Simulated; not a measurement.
# P4Ge4, PBE: a self-consistent calculation at fixed positions

Program: an electronic-structure code (development build), plane waves with its own PAW datasets. The cell is strained, with displaced atoms. It was generated, and needn't be a real material.

## Input

Lengths are in Å, energies in eV and positions fractional. Keys for the starting density, mixing and convergence are left out.

```yaml
crystal:
  lattice:
    - [1.625576, 5.007944, 2.648011]
    - [5.17196, -1.711779, 2.541431]
    - [1.808833, 1.655792, -2.73862]
  atoms:
    - { symbol: P, position: [0.21731, 0.108251, 0.469779] }
    - { symbol: P, position: [0.219769, 0.602533, 0.965879] }
    - { symbol: P, position: [0.709594, 0.36051, 0.21244] }
    - { symbol: P, position: [0.710853, 0.856651, 0.692395] }
    - { symbol: Ge, position: [0.003658, 0.002765, 0.990041] }
    - { symbol: Ge, position: [0.993566, 0.498671, 0.505598] }
    - { symbol: Ge, position: [0.507297, 0.252738, 0.749583] }
    - { symbol: Ge, position: [0.508892, 0.741973, 0.253393] }
kpoints:
  mp_grid: { grid: [3, 3, 5], shift: [0.5, 0.5, 0.5] }
magnetization:
  spin_polarized: false
scf:
  occupations: { method: fermi_dirac }
  lower_state_search: "off"
hamiltonian:
  pseudopotentials: { kind: paw }
  xc: pbe
basis:
  ecutwfc: 420
```

## Result

- Free energy: -20201.1373 eV per cell, -2525.1422 eV per atom (its zero depends on the PAW datasets)
- Energy extrapolated to zero smearing: -20201.1064 eV per cell
- Valence electrons: 76
- k-points at the start of the run: 23
- Spin: not polarised

Electrons near each atom are the smooth valence density's integral over a sphere (radii in Å: P 1.39, Ge 1.40). The spheres may overlap, only waves up to 11 Å⁻¹ are summed, and the values aren't ionic charges.

| Atom | Electrons |
|---|---|
| P 1 | 4.83 |
| P 2 | 4.77 |
| P 3 | 4.89 |
| P 4 | 4.82 |
| Ge 5 | 13.21 |
| Ge 6 | 13.23 |
| Ge 7 | 13.30 |
| Ge 8 | 13.29 |

Long-wave Fourier components of the smooth valence density, as its integral over the cell times exp(-iG·r), in electrons:

| h k l | d, Å | Re | Im |
|---|---|---|---|
| 0 1 0 | 5.898 | -0.99 | -0.38 |
| 1 0 0 | 5.685 | -0.35 | 1.36 |
| 1 1 0 | 4.554 | 0.59 | -1.07 |
| 1 -1 0 | 3.749 | 1.00 | -0.41 |
| 0 0 1 | 3.608 | -0.58 | 1.00 |
| 1 0 1 | 3.349 | 0.49 | 0.12 |
| 0 1 -1 | 3.157 | -0.39 | -1.14 |
| 0 1 1 | 3.004 | 32.0 | 3.34 |
| 1 1 1 | 2.992 | 0.47 | 1.08 |
| 0 2 0 | 2.949 | 0.18 | -0.76 |
| 1 2 0 | 2.852 | 31.7 | -3.11 |
| 2 0 0 | 2.843 | 31.6 | -4.34 |
| 1 -1 1 | 2.838 | 31.6 | 1.68 |
| 1 0 -1 | 2.813 | 0.03 | -1.70 |

This state isn't known to be the ground state.
